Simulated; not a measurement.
# Eu4Sn4Zn4, PBE: a self-consistent calculation at fixed positions

Program: an electronic-structure code (development build), plane waves with its own PAW datasets. The cell is a known structure type with other elements put in, then strained and with its atoms displaced. It was generated, and needn't be a real material.

## Input

Lengths are in Å, energies in eV and positions fractional. Keys for the starting density, mixing and convergence are left out.

```yaml
crystal:
  lattice:
    - [7.925642, 0.085136, -0.100097]
    - [0.05109, 4.921506, 0.038034]
    - [-0.108336, 0.068596, 8.601796]
  atoms:
    - { symbol: Eu, position: [0.007146, 0.203711, 0.707683] }
    - { symbol: Eu, position: [0.475675, 0.677118, 0.192863] }
    - { symbol: Eu, position: [0.497998, 0.227994, 0.775257] }
    - { symbol: Eu, position: [0.971404, 0.789478, 0.312547] }
    - { symbol: Sn, position: [0.312574, 0.193694, 0.423544] }
    - { symbol: Sn, position: [0.203096, 0.7886, 0.888759] }
    - { symbol: Sn, position: [0.838044, 0.177896, 0.130481] }
    - { symbol: Sn, position: [0.717843, 0.796381, 0.625076] }
    - { symbol: Zn, position: [0.191209, 0.296838, 0.089075] }
    - { symbol: Zn, position: [0.366107, 0.764048, 0.553778] }
    - { symbol: Zn, position: [0.619078, 0.244054, 0.440772] }
    - { symbol: Zn, position: [0.850798, 0.737671, 0.932674] }
kpoints:
  mp_grid: { grid: [3, 4, 2], shift: [0.5, 0.5, 0.5] }
magnetization:
  spin_polarized: false
scf:
  occupations: { method: fermi_dirac, width: 0.0528 }
  lower_state_search: "off"
hamiltonian:
  pseudopotentials: { kind: paw }
  xc: pbe
basis:
  ecutwfc: 420
```

## Result

- Free energy: -72413.6927 eV per cell, -6034.4744 eV per atom (its zero depends on the PAW datasets)
- Energy extrapolated to zero smearing: -72413.2798 eV per cell
- Valence electrons: 172
- k-points at the start of the run: 12
- Spin: not polarised

Electrons near each atom are the smooth valence density's integral over a sphere (radii in Å: Eu 1.40, Sn 1.40, Zn 1.40). The spheres may overlap, only waves up to 11 Å⁻¹ are summed, and the values aren't ionic charges.

| Atom | Electrons |
|---|---|
| Eu 1 | 14.74 |
| Eu 2 | 14.71 |
| Eu 3 | 14.73 |
| Eu 4 | 14.80 |
| Sn 5 | 12.46 |
| Sn 6 | 12.28 |
| Sn 7 | 12.34 |
| Sn 8 | 12.33 |
| Zn 9 | 11.07 |
| Zn 10 | 11.27 |
| Zn 11 | 11.25 |
| Zn 12 | 11.10 |

Long-wave Fourier components of the smooth valence density, as the integral over the cell of the density times exp(-iG·r), in electrons:

| h k l | d, Å | Re | Im |
|---|---|---|---|
| 0 0 1 | 8.599 | -5.33 | 1.76 |
| 1 0 0 | 7.922 | -2.13 | -3.27 |
| 1 0 -1 | 5.902 | 20.8 | -0.74 |
| 1 0 1 | 5.754 | 18.6 | -2.77 |
| 0 1 0 | 4.920 | 15.3 | 0.30 |
| 0 1 1 | 4.301 | -4.49 | 12.0 |
| 0 0 2 | 4.300 | -7.68 | -4.89 |
| 0 1 -1 | 4.241 | -12.1 | -3.17 |
| 1 1 0 | 4.220 | 4.05 | 8.08 |
| 1 -1 0 | 4.140 | 13.9 | -0.18 |
| 2 0 0 | 3.961 | 6.28 | 16.3 |
| 1 0 -2 | 3.820 | -14.6 | -9.53 |
| 1 1 1 | 3.789 | 5.84 | -7.99 |
| 1 1 -1 | 3.788 | 1.14 | 7.09 |

This state isn't known to be the ground state. Spin polarisation was switched off, and a magnetic state may lie much lower.
